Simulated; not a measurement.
# P2Tl2O8, r2SCAN: a self-consistent calculation at fixed positions

Program: an electronic-structure code (development build), plane waves with its own PAW datasets. The cell is strained, with displaced atoms. It was generated, and needn't be a real material.

## Input

Lengths are in Å, energies in eV and positions fractional. Keys for the starting density, mixing and convergence are left out.

```yaml
crystal:
  lattice:
    - [2.581886, 3.916831, -0.017121]
    - [2.690234, -3.989807, -0.017201]
    - [0.044985, -7.0e-05, -6.908076]
  atoms:
    - { symbol: P, position: [0.355411, 0.626295, 0.747775] }
    - { symbol: P, position: [0.649883, 0.357543, 0.24001] }
    - { symbol: Tl, position: [0.023554, 0.002997, 0.994999] }
    - { symbol: Tl, position: [0.999091, 0.986948, 0.499587] }
    - { symbol: O, position: [0.703633, 0.768388, 0.733793] }
    - { symbol: O, position: [0.302775, 0.239623, 0.242371] }
    - { symbol: O, position: [0.764171, 0.704579, 0.26085] }
    - { symbol: O, position: [0.22469, 0.283807, 0.746391] }
    - { symbol: O, position: [0.244787, 0.765839, 0.931566] }
    - { symbol: O, position: [0.749775, 0.241698, 0.428695] }
    - { symbol: O, position: [0.758164, 0.237066, 0.064733] }
    - { symbol: O, position: [0.252083, 0.767919, 0.572414] }
kpoints:
  mp_grid: { grid: [4, 4, 3], shift: [0.5, 0.5, 0.5] }
magnetization:
  spin_polarized: false
scf:
  occupations: { method: gaussian, width: 0.1367 }
  lower_state_search: "off"
hamiltonian:
  pseudopotentials: { kind: paw }
  xc: r2scan
basis:
  ecutwfc: 500
```

## Result

- Free energy: -28982.1474 eV per cell, -2415.1789 eV per atom (its zero depends on the PAW datasets)
- Energy extrapolated to zero smearing: -28982.1474 eV per cell
- Valence electrons: 84
- k-points at the start of the run: 24
- Spin: not polarised

Electrons near each atom are the smooth valence density's integral over a sphere (radii in Å: P 1.39, Tl 1.40, O 0.95). The spheres may overlap, only waves up to 11 Å⁻¹ are summed, and the values aren't ionic charges.

| Atom | Electrons |
|---|---|
| P 1 | 9.52 |
| P 2 | 9.91 |
| Tl 3 | 11.69 |
| Tl 4 | 11.64 |
| O 5 | 6.00 |
| O 6 | 6.00 |
| O 7 | 5.94 |
| O 8 | 5.99 |
| O 9 | 5.97 |
| O 10 | 5.94 |
| O 11 | 5.99 |
| O 12 | 6.00 |

Long-wave Fourier components of the smooth valence density, as the integral over the cell of the density times exp(-iG·r), in electrons:

| h k l | d, Å | Re | Im |
|---|---|---|---|
| 0 0 1 | 6.908 | -0.55 | 0.42 |
| 0 1 0 | 4.442 | 15.0 | 0.26 |
| 1 0 0 | 4.330 | 13.3 | -1.09 |
| 1 -1 0 | 3.952 | 14.5 | -1.93 |
| 0 1 1 | 3.755 | -11.9 | -1.07 |
| 0 1 -1 | 3.718 | 12.1 | -2.81 |
| 1 0 1 | 3.687 | 12.6 | -1.38 |
| 1 0 -1 | 3.651 | -11.9 | -2.70 |
| 0 0 2 | 3.454 | 4.89 | -0.68 |
| 1 -1 1 | 3.431 | -10.9 | -0.24 |
| 1 -1 -1 | 3.430 | 9.33 | -0.83 |
| 0 1 2 | 2.741 | 16.4 | 0.61 |
| 1 0 2 | 2.715 | 14.9 | 0.25 |
| 0 1 -2 | 2.712 | 16.1 | 0.29 |

This state isn't known to be the ground state.
